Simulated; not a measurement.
# Se8Ce4S, PBE: a self-consistent calculation at fixed positions

Program: an electronic-structure code (development build), plane waves with its own PAW datasets. The cell is a crystal's, with a point defect. It was generated, and needn't be a real material.

## Input

Lengths are in Å, energies in eV and positions fractional. Keys for the starting density, mixing and convergence are left out.

```yaml
crystal:
  lattice:
    - [8.636197, -0.092457, 0.031208]
    - [-0.046228, 4.291668, 0.083509]
    - [0.031438, 0.168248, 8.362506]
  atoms:
    - { symbol: Se, position: [0.121276, 0.177844, 0.507947] }
    - { symbol: Se, position: [0.373835, 0.670533, 0.500317] }
    - { symbol: Se, position: [0.883778, 0.830864, 0.497281] }
    - { symbol: Se, position: [0.61385, 0.322335, 0.521272] }
    - { symbol: Ce, position: [0.126756, 0.72602, 0.777807] }
    - { symbol: Ce, position: [0.378039, 0.253656, 0.220786] }
    - { symbol: Ce, position: [0.880356, 0.276151, 0.228465] }
    - { symbol: Ce, position: [0.623469, 0.796922, 0.767761] }
    - { symbol: Se, position: [0.124319, 0.711688, 0.13857] }
    - { symbol: Se, position: [0.388348, 0.247786, 0.85575] }
    - { symbol: Se, position: [0.882823, 0.266386, 0.864697] }
    - { symbol: Se, position: [0.624741, 0.754829, 0.137292] }
    - { symbol: S, position: [0.848775, 0.361418, 0.575993] }
kpoints:
  mp_grid: { grid: [2, 4, 2], shift: [0.5, 0.0, 0.0] }
magnetization:
  spin_polarized: false
scf:
  occupations: { method: fermi_dirac }
  lower_state_search: "off"
hamiltonian:
  pseudopotentials: { kind: paw }
  xc: pbe
basis:
  ecutwfc: 420
```

## Result

- Free energy: -70970.5723 eV per cell, -5459.2748 eV per atom (its zero depends on the PAW datasets)
- Energy extrapolated to zero smearing: -70970.0814 eV per cell
- Valence electrons: 182
- k-points at the start of the run: 8
- Spin: not polarised

Electrons near each atom are the smooth valence density's integral over a sphere (radii in Å: Se 1.40, Ce 1.40, S 1.32). The spheres may overlap, only waves up to 11 Å⁻¹ are summed, and the values aren't ionic charges.

| Atom | Electrons |
|---|---|
| Se 1 | 15.11 |
| Se 2 | 15.02 |
| Se 3 | 15.52 |
| Se 4 | 15.41 |
| Ce 5 | 9.29 |
| Ce 6 | 9.24 |
| Ce 7 | 9.31 |
| Ce 8 | 9.32 |
| Se 9 | 15.10 |
| Se 10 | 15.08 |
| Se 11 | 15.18 |
| Se 12 | 15.06 |
| S 13 | 6.03 |

Long-wave Fourier components of the smooth valence density, as its integral over the cell times exp(-iG·r), in electrons:

| h k l | d, Å | Re | Im |
|---|---|---|---|
| 1 0 0 | 8.634 | 2.90 | 3.28 |
| 0 0 1 | 8.357 | -19.8 | 5.25 |
| 1 0 1 | 6.029 | -4.73 | -3.13 |
| 1 0 -1 | 5.981 | -0.10 | -1.26 |
| 2 0 0 | 4.317 | 6.80 | 3.46 |
| 0 1 0 | 4.288 | -6.69 | -4.14 |
| 0 0 2 | 4.179 | 17.7 | -8.07 |
| 0 1 1 | 3.878 | 15.9 | 4.35 |
| 1 -1 0 | 3.874 | 6.73 | 2.63 |
| 2 0 1 | 3.848 | -12.0 | -1.83 |
| 2 0 -1 | 3.823 | 11.9 | -4.79 |
| 1 1 0 | 3.808 | 11.7 | 1.14 |
| 1 0 2 | 3.773 | 5.60 | 2.32 |
| 0 1 -1 | 3.755 | -17.5 | 0.92 |

This state isn't known to be the ground state.
